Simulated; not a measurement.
# Ag2Be4, a composed functional: a self-consistent calculation at fixed positions

Program: an electronic-structure code (development build), plane waves with its own PAW datasets. The cell matches entry 1509228 of the Crystallography Open Database, at 1.013 times its volume per atom.

## Input

Lengths are in Å, energies in eV and positions fractional. Keys for the starting density, mixing and convergence are left out.

```yaml
crystal:
  lattice:
    - [0.0, 3.156782, 3.156782]
    - [3.156782, 0.0, 3.156782]
    - [3.156782, 3.156782, 0.0]
  atoms:
    - { symbol: Ag, position: [0.0, 0.0, 0.0] }
    - { symbol: Ag, position: [0.25, 0.25, 0.25] }
    - { symbol: Be, position: [0.625, 0.625, 0.625] }
    - { symbol: Be, position: [0.125, 0.625, 0.625] }
    - { symbol: Be, position: [0.625, 0.625, 0.125] }
    - { symbol: Be, position: [0.625, 0.125, 0.625] }
kpoints:
  mp_grid: { grid: [3, 3, 3], shift: [0, 0, 0] }
magnetization:
  spin_polarized: false
scf:
  occupations: { method: fermi_dirac }
hamiltonian:
  pseudopotentials: { kind: paw }
  xc: { preset: r2scan0, exx: 0.304 }
basis:
  ecutwfc: 500
```

## Result

The hybrid ran on the mesh above. Its free energy and density were then corrected to a 5×5×5 mesh, by adding the change that an r2SCAN run showed between the two meshes.

- Free energy: -15579.5057 eV per cell, -2596.5843 eV per atom (its zero depends on the PAW datasets)
- Valence electrons: 46
- k-points at the start of the run: 4
- Spin: not polarised

Electrons near each atom are the smooth valence density's integral over a sphere (radii in Å: Ag 1.40, Be 1.31). The spheres may overlap, only waves up to 11 Å⁻¹ are summed, and the values aren't ionic charges.

| Atom | Electrons |
|---|---|
| Ag 1 | 18.44 |
| Ag 2 | 18.44 |
| Be 3 | 2.18 |
| Be 4 | 2.18 |
| Be 5 | 2.18 |
| Be 6 | 2.18 |

Long-wave Fourier components of the smooth valence density, as its integral over the cell times exp(-iG·r), in electrons:

| h k l | d, Å | Re | Im |
|---|---|---|---|
| 1 1 1 | 3.645 | 13.0 | 13.0 |
| 0 0 1 | 3.645 | 13.0 | -13.0 |
| 0 1 0 | 3.645 | 13.0 | -13.0 |
| 1 0 0 | 3.645 | 13.0 | -13.0 |
| 1 1 2 | 2.232 | 19.2 | 0.00 |
| 1 2 1 | 2.232 | 19.2 | 0.00 |
| 1 -1 0 | 2.232 | 19.2 | 0.00 |
| 2 1 1 | 2.232 | 19.2 | 0.00 |
| 0 1 -1 | 2.232 | 19.2 | 0.00 |
| 1 0 -1 | 2.232 | 19.2 | 0.00 |
| 1 2 0 | 1.904 | 7.71 | 7.71 |
| 1 -1 1 | 1.904 | 7.71 | -7.71 |
| 1 -1 -1 | 1.904 | 7.71 | 7.71 |
| 2 1 0 | 1.904 | 7.71 | 7.71 |

This state isn't known to be the ground state.
